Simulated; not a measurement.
# Os2Ga8Mg2, revPBE: a self-consistent calculation at fixed positions

Program: an electronic-structure code (development build), plane waves with its own PAW datasets. The cell is a known structure type with other elements put in, then strained and with its atoms displaced. It was generated, and needn't be a real material.

## Input

Lengths are in Å, energies in eV and positions fractional. Keys for the starting density, mixing and convergence are left out.

```yaml
crystal:
  lattice:
    - [-0.04478, 6.355762, -0.079795]
    - [6.276681, -0.04478, -0.045049]
    - [3.153278, 3.221608, -5.217594]
  atoms:
    - { symbol: Os, position: [0.272048, 0.276052, 0.460607] }
    - { symbol: Os, position: [0.753321, 0.740869, 0.490035] }
    - { symbol: Ga, position: [0.679969, 0.501103, 0.286152] }
    - { symbol: Ga, position: [0.500748, 0.010545, 0.278768] }
    - { symbol: Ga, position: [0.060703, 0.248549, 0.270982] }
    - { symbol: Ga, position: [0.211028, 0.7296, 0.253088] }
    - { symbol: Ga, position: [0.851624, 0.298752, 0.706986] }
    - { symbol: Ga, position: [0.998492, 0.772407, 0.704472] }
    - { symbol: Ga, position: [0.426951, 0.970856, 0.746353] }
    - { symbol: Ga, position: [0.309316, 0.551517, 0.754219] }
    - { symbol: Mg, position: [0.02189, 0.054693, 0.968036] }
    - { symbol: Mg, position: [0.440414, 0.50635, 0.993299] }
kpoints:
  mp_grid: { grid: [4, 4, 4], shift: [0.5, 0.0, 0.0] }
magnetization:
  spin_polarized: false
scf:
  occupations: { method: fermi_dirac }
  lower_state_search: "off"
hamiltonian:
  pseudopotentials: { kind: paw }
  xc: revpbe
basis:
  ecutwfc: 420
```

## Result

- Free energy: -56931.9006 eV per cell, -4744.3250 eV per atom (its zero depends on the PAW datasets)
- Energy extrapolated to zero smearing: -56931.8029 eV per cell
- Valence electrons: 156
- k-points at the start of the run: 32
- Spin: not polarised

Electrons near each atom are the smooth valence density's integral over a sphere (radii in Å: Os 1.40, Ga 1.40, Mg 1.40). The spheres may overlap, only waves up to 11 Å⁻¹ are summed, and the values aren't ionic charges.

| Atom | Electrons |
|---|---|
| Os 1 | 15.26 |
| Os 2 | 14.95 |
| Ga 3 | 12.10 |
| Ga 4 | 12.04 |
| Ga 5 | 12.34 |
| Ga 6 | 12.16 |
| Ga 7 | 12.10 |
| Ga 8 | 12.02 |
| Ga 9 | 12.11 |
| Ga 10 | 12.47 |
| Mg 11 | 9.27 |
| Mg 12 | 9.94 |

Long-wave Fourier components of the smooth valence density, as its integral over the cell times exp(-iG·r), in electrons:

| h k l | d, Å | Re | Im |
|---|---|---|---|
| 1 0 1 | 5.471 | -1.83 | -1.47 |
| 0 1 1 | 5.396 | -5.87 | -0.20 |
| 1 0 0 | 5.348 | -0.18 | -15.6 |
| 0 1 0 | 5.326 | -6.28 | 2.93 |
| 0 0 1 | 5.154 | -21.2 | -2.28 |
| 1 -1 0 | 4.497 | 9.24 | 3.45 |
| 1 1 1 | 4.433 | 21.3 | 10.1 |
| 1 1 2 | 3.409 | -4.31 | 3.15 |
| 1 -1 1 | 3.401 | -6.12 | 1.94 |
| 1 -1 -1 | 3.376 | -0.78 | 14.4 |
| 1 1 0 | 3.315 | -0.84 | -8.37 |
| 2 0 1 | 3.177 | -12.1 | 8.09 |
| 0 2 1 | 3.138 | 25.7 | -4.43 |
| 1 0 2 | 3.055 | 5.30 | -0.18 |

This state isn't known to be the ground state.
